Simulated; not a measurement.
# Zn2Co4O8, PBE: a self-consistent calculation at fixed positions

Program: an electronic-structure code (development build), plane waves with its own PAW datasets. The cell is a known structure type with other elements put in, then strained and with its atoms displaced. It was generated, and needn't be a real material.

## Input

Lengths are in Å, energies in eV and positions fractional. Keys for the starting density, mixing and convergence are left out.

```yaml
crystal:
  lattice:
    - [0.015109, 4.283379, 4.302797]
    - [4.331761, 0.002784, 4.315122]
    - [4.323483, 4.287426, 0.011062]
  atoms:
    - { symbol: Zn, position: [0.98972, 0.996215, 0.012323] }
    - { symbol: Zn, position: [0.251717, 0.245953, 0.262191] }
    - { symbol: Co, position: [0.609774, 0.632727, 0.639887] }
    - { symbol: Co, position: [0.103883, 0.614079, 0.633389] }
    - { symbol: Co, position: [0.624391, 0.616694, 0.137545] }
    - { symbol: Co, position: [0.625018, 0.121222, 0.642396] }
    - { symbol: O, position: [0.380414, 0.360405, 0.389174] }
    - { symbol: O, position: [0.366905, 0.876745, 0.890542] }
    - { symbol: O, position: [0.379624, 0.379007, 0.865126] }
    - { symbol: O, position: [0.878735, 0.370141, 0.877391] }
    - { symbol: O, position: [0.872715, 0.378241, 0.376058] }
    - { symbol: O, position: [0.859719, 0.863474, 0.874138] }
    - { symbol: O, position: [0.377824, 0.872573, 0.381944] }
    - { symbol: O, position: [0.87087, 0.861722, 0.381676] }
kpoints:
  mp_grid: { grid: [4, 4, 4], shift: [0.5, 0.5, 0.5] }
magnetization:
  spin_polarized: false
scf:
  occupations: { method: fermi_dirac }
  lower_state_search: "off"
hamiltonian:
  pseudopotentials: { kind: paw }
  xc: pbe
basis:
  ecutwfc: 420
```

## Result

- Free energy: -31673.2665 eV per cell, -2262.3762 eV per atom (its zero depends on the PAW datasets)
- Energy extrapolated to zero smearing: -31673.1898 eV per cell
- Valence electrons: 140
- k-points at the start of the run: 32
- Spin: not polarised

Electrons near each atom are the smooth valence density's integral over a sphere (radii in Å: Zn 1.40, Co 1.39, O 0.95). The spheres may overlap, only waves up to 11 Å⁻¹ are summed, and the values aren't ionic charges.

| Atom | Electrons |
|---|---|
| Zn 1 | 12.32 |
| Zn 2 | 12.33 |
| Co 3 | 16.45 |
| Co 4 | 16.47 |
| Co 5 | 16.45 |
| Co 6 | 16.51 |
| O 7 | 5.60 |
| O 8 | 5.58 |
| O 9 | 5.57 |
| O 10 | 5.60 |
| O 11 | 5.57 |
| O 12 | 5.58 |
| O 13 | 5.57 |
| O 14 | 5.61 |

Long-wave Fourier components of the smooth valence density, as its integral over the cell times exp(-iG·r), in electrons:

| h k l | d, Å | Re | Im |
|---|---|---|---|
| 1 1 1 | 4.979 | -9.68 | -12.1 |
| 0 1 0 | 4.975 | -11.4 | 10.8 |
| 0 0 1 | 4.962 | -10.2 | 12.3 |
| 1 0 0 | 4.956 | -11.2 | 12.4 |
| 0 1 1 | 4.320 | 0.43 | 0.02 |
| 1 1 0 | 4.303 | -3.04 | 0.33 |
| 1 0 1 | 4.284 | -1.05 | 0.64 |
| 1 2 1 | 3.057 | 16.7 | 3.86 |
| 1 1 2 | 3.044 | 16.7 | -1.91 |
| 1 0 -1 | 3.041 | 16.7 | 2.21 |
| 1 -1 0 | 3.039 | 16.7 | -0.05 |
| 0 1 -1 | 3.037 | 16.8 | 1.29 |
| 2 1 1 | 3.036 | 17.4 | -6.39 |
| 1 2 2 | 2.607 | 20.0 | -30.3 |

This state isn't known to be the ground state.
